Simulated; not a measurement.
# O4H4Li4, PBE: a self-consistent calculation at fixed positions

Program: an electronic-structure code (development build), plane waves with its own PAW datasets. The cell is strained, with displaced atoms. It was generated, and needn't be a real material.

## Input

Lengths are in Å, energies in eV and positions fractional. Keys for the starting density, mixing and convergence are left out.

```yaml
crystal:
  lattice:
    - [3.593694, 0.074917, -4.347096]
    - [0.049153, 3.551539, -0.021079]
    - [3.5526, 0.02339, 4.313474]
  atoms:
    - { symbol: O, position: [0.407294, 0.501427, 0.597425] }
    - { symbol: O, position: [0.909331, 0.503843, 0.095489] }
    - { symbol: O, position: [0.348774, 0.001741, 0.15654] }
    - { symbol: O, position: [0.84637, 0.999814, 0.657774] }
    - { symbol: H, position: [0.296373, 0.495471, 0.703474] }
    - { symbol: H, position: [0.792879, 0.495175, 0.202947] }
    - { symbol: H, position: [0.45326, 0.997014, 0.046381] }
    - { symbol: H, position: [0.955439, 0.993607, 0.548419] }
    - { symbol: Li, position: [0.996921, 0.000493, 0.999707] }
    - { symbol: Li, position: [0.504689, 0.997083, 0.502272] }
    - { symbol: Li, position: [0.249948, 0.497662, 0.251449] }
    - { symbol: Li, position: [0.749765, 0.496824, 0.749464] }
kpoints:
  mp_grid: { grid: [3, 5, 4], shift: [0.5, 0.5, 0.0] }
magnetization:
  spin_polarized: false
scf:
  occupations: { method: fermi_dirac }
  lower_state_search: "off"
hamiltonian:
  pseudopotentials: { kind: paw }
  xc: pbe
basis:
  ecutwfc: 420
```

## Result

- Free energy: -3160.6758 eV per cell, -263.3897 eV per atom (its zero depends on the PAW datasets)
- Energy extrapolated to zero smearing: -3160.6758 eV per cell
- Valence electrons: 40
- k-points at the start of the run: 31
- Spin: not polarised

Electrons near each atom are the smooth valence density's integral over a sphere (radii in Å: O 0.95, H 0.66, Li 1.40). The spheres may overlap, only waves up to 11 Å⁻¹ are summed, and the values aren't ionic charges.

| Atom | Electrons |
|---|---|
| O 1 | 5.90 |
| O 2 | 5.87 |
| O 3 | 5.90 |
| O 4 | 5.90 |
| H 5 | 1.13 |
| H 6 | 1.05 |
| H 7 | 1.16 |
| H 8 | 1.12 |
| Li 9 | 3.74 |
| Li 10 | 3.73 |
| Li 11 | 3.72 |
| Li 12 | 3.74 |

Long-wave Fourier components of the smooth valence density, as its integral over the cell times exp(-iG·r), in electrons:

| h k l | d, Å | Re | Im |
|---|---|---|---|
| 1 0 0 | 5.536 | -0.05 | 0.10 |
| 0 0 1 | 5.486 | 0.05 | 0.13 |
| 1 0 -1 | 4.330 | 14.9 | -0.06 |
| 0 1 0 | 3.550 | 0.01 | 0.08 |
| 1 1 0 | 3.028 | -0.15 | 0.24 |
| 0 1 1 | 2.999 | 0.03 | -0.02 |
| 0 1 -1 | 2.962 | 0.03 | -0.02 |
| 1 -1 0 | 2.950 | 0.01 | 0.11 |
| 2 0 0 | 2.768 | 0.60 | 17.3 |
| 1 1 -1 | 2.761 | -0.26 | -17.3 |
| 0 0 2 | 2.743 | -0.38 | -17.2 |
| 1 -1 -1 | 2.730 | 0.04 | -17.1 |
| 2 0 -1 | 2.685 | 0.23 | 0.32 |
| 1 0 -2 | 2.668 | 0.09 | -0.08 |

This state isn't known to be the ground state.
